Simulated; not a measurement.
# Na4Pb12F, r2SCAN: a self-consistent calculation at fixed positions

Program: an electronic-structure code (development build), plane waves with its own PAW datasets. The cell is a crystal's, with a point defect. It was generated, and needn't be a real material.

## Input

Lengths are in Å, energies in eV and positions fractional. Keys for the starting density, mixing and convergence are left out.

```yaml
crystal:
  lattice:
    - [4.964682, 4.9295, -4.842814]
    - [-5.049037, 4.944196, 4.773155]
    - [4.869278, -0.077007, 4.670403]
  atoms:
    - { symbol: Na, position: [0.008851, 0.001183, 0.995442] }
    - { symbol: Na, position: [0.499194, 0.496302, 0.99775] }
    - { symbol: Na, position: [0.756018, 0.251927, 0.495477] }
    - { symbol: Na, position: [0.241957, 0.745756, 0.495325] }
    - { symbol: Pb, position: [0.367852, 0.119664, 0.748233] }
    - { symbol: Pb, position: [0.877078, 0.611171, 0.756412] }
    - { symbol: Pb, position: [0.135569, 0.393368, 0.24386] }
    - { symbol: Pb, position: [0.625678, 0.875329, 0.247702] }
    - { symbol: Pb, position: [0.000224, 0.000177, 0.491644] }
    - { symbol: Pb, position: [0.500839, 0.503117, 0.506462] }
    - { symbol: Pb, position: [0.761886, 0.246447, 0.00858] }
    - { symbol: Pb, position: [0.246623, 0.74917, 0.013813] }
    - { symbol: Pb, position: [0.375086, 0.124294, 0.243187] }
    - { symbol: Pb, position: [0.870826, 0.621422, 0.257161] }
    - { symbol: Pb, position: [0.126992, 0.365666, 0.743311] }
    - { symbol: Pb, position: [0.615968, 0.869522, 0.738652] }
    - { symbol: F, position: [0.138828, 0.883321, 0.255926] }
kpoints:
  mp_grid: { grid: [3, 3, 3], shift: [0.5, 0.0, 0.5] }
magnetization:
  spin_polarized: false
scf:
  occupations: { method: fermi_dirac }
  lower_state_search: "off"
hamiltonian:
  pseudopotentials: { kind: paw }
  xc: r2scan
basis:
  ecutwfc: 500
```

## Result

- Free energy: -149816.2632 eV per cell, -8812.7214 eV per atom (its zero depends on the PAW datasets)
- Energy extrapolated to zero smearing: -149816.1215 eV per cell
- Valence electrons: 211
- k-points at the start of the run: 14
- Spin: not polarised

Electrons near each atom are the smooth valence density's integral over a sphere (radii in Å: Na 1.40, Pb 1.40, F 0.96). The spheres may overlap, only waves up to 11 Å⁻¹ are summed, and the values aren't ionic charges.

| Atom | Electrons |
|---|---|
| Na 1 | 8.26 |
| Na 2 | 8.26 |
| Na 3 | 8.26 |
| Na 4 | 8.29 |
| Pb 5 | 12.01 |
| Pb 6 | 12.00 |
| Pb 7 | 12.02 |
| Pb 8 | 12.00 |
| Pb 9 | 12.00 |
| Pb 10 | 12.01 |
| Pb 11 | 12.00 |
| Pb 12 | 12.02 |
| Pb 13 | 12.00 |
| Pb 14 | 12.00 |
| Pb 15 | 12.01 |
| Pb 16 | 12.00 |
| F 17 | 6.78 |

Long-wave Fourier components of the smooth valence density, as its integral over the cell times exp(-iG·r), in electrons:

| h k l | d, Å | Re | Im |
|---|---|---|---|
| 0 1 0 | 8.048 | 3.53 | 4.65 |
| 1 0 0 | 8.038 | 5.36 | -7.05 |
| 1 -1 0 | 6.936 | -1.25 | -5.96 |
| 0 0 1 | 6.740 | -0.69 | -8.55 |
| 0 1 -1 | 5.278 | -5.93 | 3.52 |
| 1 0 1 | 5.179 | -4.08 | -5.44 |
| 1 0 -1 | 5.151 | 4.84 | 3.44 |
| 0 1 1 | 5.064 | 6.21 | -6.18 |
| 1 -1 1 | 4.936 | -18.2 | 1.97 |
| 1 1 0 | 4.936 | -5.71 | -3.18 |
| 1 -1 -1 | 4.737 | -5.47 | -2.94 |
| 1 -2 0 | 4.189 | -3.84 | -3.74 |
| 2 -1 0 | 4.185 | -7.69 | -6.53 |
| 1 1 -1 | 4.025 | -3.19 | 7.34 |

This state isn't known to be the ground state.
